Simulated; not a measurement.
# Cd4As6I2, a composed functional: a self-consistent calculation at fixed positions

Program: an electronic-structure code (development build), plane waves with its own PAW datasets. The cell is strained, with displaced atoms. It was generated, and needn't be a real material.

## Input

Lengths are in Å, energies in eV and positions fractional. Keys for the starting density, mixing and convergence are left out.

```yaml
crystal:
  lattice:
    - [4.127941, 4.875054, -0.051286]
    - [4.156642, -4.900291, 0.053701]
    - [1.440985, 0.081123, -7.886628]
  atoms:
    - { symbol: Cd, position: [0.390989, 0.087764, 0.698706] }
    - { symbol: Cd, position: [0.895561, 0.604074, 0.784916] }
    - { symbol: Cd, position: [0.608661, 0.891419, 0.301345] }
    - { symbol: Cd, position: [0.098563, 0.39715, 0.205825] }
    - { symbol: As, position: [0.168532, 0.080323, 0.038647] }
    - { symbol: As, position: [0.918978, 0.823132, 0.47017] }
    - { symbol: As, position: [0.813628, 0.914884, 0.974202] }
    - { symbol: As, position: [0.080542, 0.176588, 0.533628] }
    - { symbol: As, position: [0.797269, 0.211648, 0.739631] }
    - { symbol: As, position: [0.218532, 0.78193, 0.251853] }
    - { symbol: I, position: [0.376892, 0.611156, 0.756144] }
    - { symbol: I, position: [0.629239, 0.372261, 0.254787] }
kpoints:
  mp_grid: { grid: [3, 3, 3], shift: [0.0, 0.0, 0.5] }
magnetization:
  spin_polarized: false
scf:
  occupations: { method: fermi_dirac }
  lower_state_search: "off"
hamiltonian:
  pseudopotentials: { kind: paw }
  xc: { exchange: r2scan, correlation: pbe }
basis:
  ecutwfc: 500
```

## Result

- Free energy: -77314.3017 eV per cell, -6442.8585 eV per atom (its zero depends on the PAW datasets)
- Energy extrapolated to zero smearing: -77314.3016 eV per cell
- Valence electrons: 204
- k-points at the start of the run: 14
- Spin: not polarised

Electrons near each atom are the smooth valence density's integral over a sphere (radii in Å: Cd 1.40, As 1.40, I 1.40). The spheres may overlap, only waves up to 11 Å⁻¹ are summed, and the values aren't ionic charges.

| Atom | Electrons |
|---|---|
| Cd 1 | 18.65 |
| Cd 2 | 18.69 |
| Cd 3 | 18.72 |
| Cd 4 | 18.72 |
| As 5 | 14.05 |
| As 6 | 14.11 |
| As 7 | 14.03 |
| As 8 | 14.18 |
| As 9 | 14.18 |
| As 10 | 14.14 |
| I 11 | 15.11 |
| I 12 | 15.11 |

Long-wave Fourier components of the smooth valence density, as its integral over the cell times exp(-iG·r), in electrons:

| h k l | d, Å | Re | Im |
|---|---|---|---|
| 0 0 1 | 7.886 | -3.61 | -0.54 |
| 0 1 0 | 6.290 | 20.2 | 1.36 |
| 1 0 0 | 6.229 | 22.1 | 1.28 |
| 1 0 1 | 5.292 | -2.46 | -0.78 |
| 0 1 1 | 5.246 | 1.42 | 0.38 |
| 1 -1 0 | 4.887 | 1.65 | 2.74 |
| 0 1 -1 | 4.643 | -11.6 | 0.67 |
| 1 0 -1 | 4.564 | 9.93 | -1.25 |
| 1 -1 1 | 4.194 | 18.9 | 2.73 |
| 1 -1 -1 | 4.114 | -16.1 | 1.42 |
| 1 1 0 | 4.075 | -17.0 | -2.53 |
| 0 0 2 | 3.943 | -57.2 | -3.37 |
| 1 1 1 | 3.918 | 2.11 | 0.19 |
| 1 0 2 | 3.585 | 5.11 | -4.05 |

This state isn't known to be the ground state.
